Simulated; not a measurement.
# SrS, r2SCAN: a self-consistent calculation at fixed positions

Program: an electronic-structure code (development build), plane waves with its own PAW datasets. The cell is a known structure type with other elements put in, then strained and with its atoms displaced. It was generated, and needn't be a real material.

## Input

Lengths are in Å, energies in eV and positions fractional. Keys for the starting density, mixing and convergence are left out.

```yaml
crystal:
  lattice:
    - [-0.011281, 2.913206, 2.966757]
    - [2.936098, -0.010063, 2.965539]
    - [2.92078, 2.89667, 0.005256]
  atoms:
    - { symbol: Sr, position: [0.947039, 0.994972, 0.989485] }
    - { symbol: S, position: [0.511429, 0.504325, 0.509514] }
kpoints:
  mp_grid: { grid: [5, 5, 5], shift: [0.5, 0.0, 0.5] }
magnetization:
  spin_polarized: false
scf:
  occupations: { method: fermi_dirac, width: 0.015 }
  lower_state_search: "off"
hamiltonian:
  pseudopotentials: { kind: paw }
  xc: r2scan
basis:
  ecutwfc: 500
```

## Result

- Free energy: -4465.5395 eV per cell, -2232.7698 eV per atom (its zero depends on the PAW datasets)
- Energy extrapolated to zero smearing: -4465.5395 eV per cell
- Valence electrons: 16
- k-points at the start of the run: 63
- Spin: not polarised

Electrons near each atom are the smooth valence density's integral over a sphere (radii in Å: Sr 1.40, S 1.32). The spheres may overlap, only waves up to 11 Å⁻¹ are summed, and the values aren't ionic charges.

| Atom | Electrons |
|---|---|
| Sr 1 | 8.12 |
| S 2 | 5.47 |

Long-wave Fourier components of the smooth valence density, as the integral over the cell of the density times exp(-iG·r), in electrons:

| h k l | d, Å | Re | Im |
|---|---|---|---|
| 1 0 0 | 3.401 | 1.73 | 1.99 |
| 0 1 0 | 3.399 | 2.00 | 0.26 |
| 1 1 1 | 3.383 | 1.57 | 2.76 |
| 0 0 1 | 3.375 | 2.00 | 0.55 |
| 1 1 0 | 2.963 | 6.97 | 1.34 |
| 0 1 1 | 2.934 | 7.15 | 0.20 |
| 1 0 1 | 2.910 | 6.70 | 1.36 |
| 1 2 1 | 2.086 | 3.21 | 0.96 |
| 1 0 -1 | 2.084 | 3.39 | 0.66 |
| 2 1 1 | 2.079 | 2.73 | 1.53 |
| 1 -1 0 | 2.075 | 3.32 | 0.70 |
| 0 1 -1 | 2.074 | 3.42 | -0.05 |
| 1 1 2 | 2.057 | 3.03 | 0.97 |
| 2 1 0 | 1.784 | 0.97 | 1.15 |

This state isn't known to be the ground state.
